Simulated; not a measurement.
# Al8Li5, LDA: a self-consistent calculation at fixed positions

Program: an electronic-structure code (development build), plane waves with its own PAW datasets. The cell is a crystal's, with a point defect. It was generated, and needn't be a real material.

## Input

Lengths are in Å, energies in eV and positions fractional. Keys for the starting density, mixing and convergence are left out.

```yaml
crystal:
  lattice:
    - [5.020323, 0.12022, 0.065794]
    - [-2.406048, 4.236423, -0.018109]
    - [-2.342288, 1.406629, 10.426917]
  atoms:
    - { symbol: Al, position: [0.123863, 0.876871, 0.360738] }
    - { symbol: Al, position: [0.8446, 0.112022, 0.624432] }
    - { symbol: Al, position: [0.005259, 0.005799, 0.00114] }
    - { symbol: Al, position: [0.244121, 0.77634, 0.199017] }
    - { symbol: Al, position: [0.255689, 0.279523, 0.198725] }
    - { symbol: Al, position: [0.75946, 0.248196, 0.804814] }
    - { symbol: Al, position: [0.292355, 0.230616, 0.808522] }
    - { symbol: Al, position: [0.736477, 0.694638, 0.799811] }
    - { symbol: Li, position: [0.304304, 0.683027, 0.951761] }
    - { symbol: Li, position: [0.673543, 0.304389, 0.035553] }
    - { symbol: Li, position: [0.46331, 0.49397, 0.499417] }
    - { symbol: Li, position: [0.210043, 0.78537, 0.643751] }
    - { symbol: Li, position: [0.771564, 0.23099, 0.345561] }
kpoints:
  mp_grid: { grid: [4, 4, 2], shift: [0.5, 0.5, 0.0] }
magnetization:
  spin_polarized: false
scf:
  occupations: { method: gaussian, width: 0.0212 }
  lower_state_search: "off"
hamiltonian:
  pseudopotentials: { kind: paw }
  xc: lda
basis:
  ecutwfc: 420
```

## Result

- Free energy: -5108.0746 eV per cell, -392.9288 eV per atom (its zero depends on the PAW datasets)
- Energy extrapolated to zero smearing: -5108.0733 eV per cell
- Valence electrons: 39
- k-points at the start of the run: 16
- Spin: not polarised

Electrons near each atom are the smooth valence density's integral over a sphere (radii in Å: Al 1.40, Li 1.40). The spheres may overlap, only waves up to 11 Å⁻¹ are summed, and the values aren't ionic charges.

| Atom | Electrons |
|---|---|
| Al 1 | 2.28 |
| Al 2 | 2.21 |
| Al 3 | 2.30 |
| Al 4 | 2.44 |
| Al 5 | 2.39 |
| Al 6 | 2.64 |
| Al 7 | 2.51 |
| Al 8 | 2.59 |
| Li 9 | 2.80 |
| Li 10 | 2.79 |
| Li 11 | 2.44 |
| Li 12 | 2.69 |
| Li 13 | 2.67 |

Long-wave Fourier components of the smooth valence density, as its integral over the cell times exp(-iG·r), in electrons:

| h k l | d, Å | Re | Im |
|---|---|---|---|
| 0 0 1 | 10.452 | 2.72 | 2.38 |
| 0 0 2 | 5.226 | -0.53 | 1.50 |
| 1 0 0 | 4.396 | -0.21 | -1.92 |
| 0 1 0 | 4.250 | -0.01 | -1.62 |
| 1 0 -1 | 4.229 | 0.93 | 0.28 |
| 1 -1 -1 | 4.194 | -0.01 | -1.65 |
| 0 1 1 | 4.146 | -1.90 | -0.93 |
| 1 -1 0 | 4.115 | -2.72 | -0.97 |
| 1 0 1 | 3.896 | -0.43 | -0.49 |
| 0 1 -1 | 3.756 | 2.25 | -0.36 |
| 1 -1 -2 | 3.702 | 1.42 | 0.66 |
| 1 0 -2 | 3.572 | -0.45 | 0.44 |
| 0 1 2 | 3.552 | -1.08 | -0.10 |
| 1 -1 1 | 3.545 | -1.73 | 0.24 |

This state isn't known to be the ground state.
